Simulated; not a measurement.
# H5Sn4Ga4Ca4, a composed functional: a self-consistent calculation at fixed positions

Program: an electronic-structure code (development build), plane waves with its own PAW datasets. The cell is a crystal's, with a point defect. It was generated, and needn't be a real material.

## Input

Lengths are in Å, energies in eV and positions fractional. Keys for the starting density, mixing and convergence are left out.

```yaml
crystal:
  lattice:
    - [6.703112, 3.883681, 0.026167]
    - [-4.487066, 7.799102, 0.029113]
    - [0.006577, 0.022839, 5.063522]
  atoms:
    - { symbol: H, position: [0.3331, 0.493185, 0.966608] }
    - { symbol: H, position: [0.335337, 0.999709, 0.973399] }
    - { symbol: H, position: [0.830939, 0.246083, 0.971545] }
    - { symbol: H, position: [0.841464, 0.754211, 0.977128] }
    - { symbol: Sn, position: [0.170184, 0.255621, 0.449752] }
    - { symbol: Sn, position: [0.17617, 0.750549, 0.450916] }
    - { symbol: Sn, position: [0.666421, 0.999538, 0.456542] }
    - { symbol: Sn, position: [0.672732, 0.502325, 0.447559] }
    - { symbol: Ga, position: [0.328234, 0.500613, 0.616831] }
    - { symbol: Ga, position: [0.342323, 0.99544, 0.607901] }
    - { symbol: Ga, position: [0.831017, 0.255218, 0.612108] }
    - { symbol: Ga, position: [0.839624, 0.75322, 0.620695] }
    - { symbol: Ca, position: [0.999792, 0.9959, 0.004013] }
    - { symbol: Ca, position: [0.002584, 0.500556, 0.014809] }
    - { symbol: Ca, position: [0.499277, 0.757762, 0.003401] }
    - { symbol: Ca, position: [0.496674, 0.254301, 0.994806] }
    - { symbol: H, position: [0.664653, 0.026805, 0.864612] }
kpoints:
  mp_grid: { grid: [3, 2, 4], shift: [0.5, 0.0, 0.0] }
magnetization:
  spin_polarized: false
scf:
  occupations: { method: fermi_dirac, width: 0.0405 }
  lower_state_search: "off"
hamiltonian:
  pseudopotentials: { kind: paw }
  xc:
    exchange: { pbe: { weight: 1.0, kappa: 1.127, mu: 0.1723 } }
    correlation: pbe
basis:
  ecutwfc: 420
```

## Result

- Free energy: -46306.7037 eV per cell, -2723.9237 eV per atom (its zero depends on the PAW datasets)
- Energy extrapolated to zero smearing: -46306.6981 eV per cell
- Valence electrons: 153
- k-points at the start of the run: 14
- Spin: not polarised

Electrons near each atom are the smooth valence density's integral over a sphere (radii in Å: H 0.66, Sn 1.40, Ga 1.40, Ca 1.40). The spheres may overlap, only waves up to 11 Å⁻¹ are summed, and the values aren't ionic charges.

| Atom | Electrons |
|---|---|
| H 1 | 0.63 |
| H 2 | 0.61 |
| H 3 | 0.62 |
| H 4 | 0.62 |
| Sn 5 | 12.29 |
| Sn 6 | 12.33 |
| Sn 7 | 12.33 |
| Sn 8 | 12.29 |
| Ga 9 | 12.10 |
| Ga 10 | 12.07 |
| Ga 11 | 12.05 |
| Ga 12 | 12.06 |
| Ca 13 | 8.31 |
| Ca 14 | 8.32 |
| Ca 15 | 8.33 |
| Ca 16 | 8.33 |
| H 17 | 0.59 |

Long-wave Fourier components of the smooth valence density, as the integral over the cell of the density times exp(-iG·r), in electrons:

| h k l | d, Å | Re | Im |
|---|---|---|---|
| 0 1 0 | 8.998 | 0.57 | 0.69 |
| 1 0 0 | 7.747 | -0.94 | 0.14 |
| 1 1 0 | 5.879 | -1.48 | 1.66 |
| 1 -1 0 | 5.862 | -2.80 | 1.17 |
| 0 0 1 | 5.063 | -42.0 | 16.3 |
| 0 2 0 | 4.499 | 0.83 | 3.49 |
| 0 1 1 | 4.425 | 0.55 | 1.20 |
| 0 1 -1 | 4.401 | 0.82 | -1.25 |
| 1 0 1 | 4.252 | -0.81 | -0.39 |
| 1 0 -1 | 4.225 | 1.41 | 1.67 |
| 1 2 0 | 3.895 | -14.5 | -2.25 |
| 1 -2 0 | 3.885 | -15.9 | -2.53 |
| 2 0 0 | 3.873 | -16.8 | 5.19 |
| 1 1 1 | 3.854 | -2.40 | 1.05 |

This state isn't known to be the ground state.
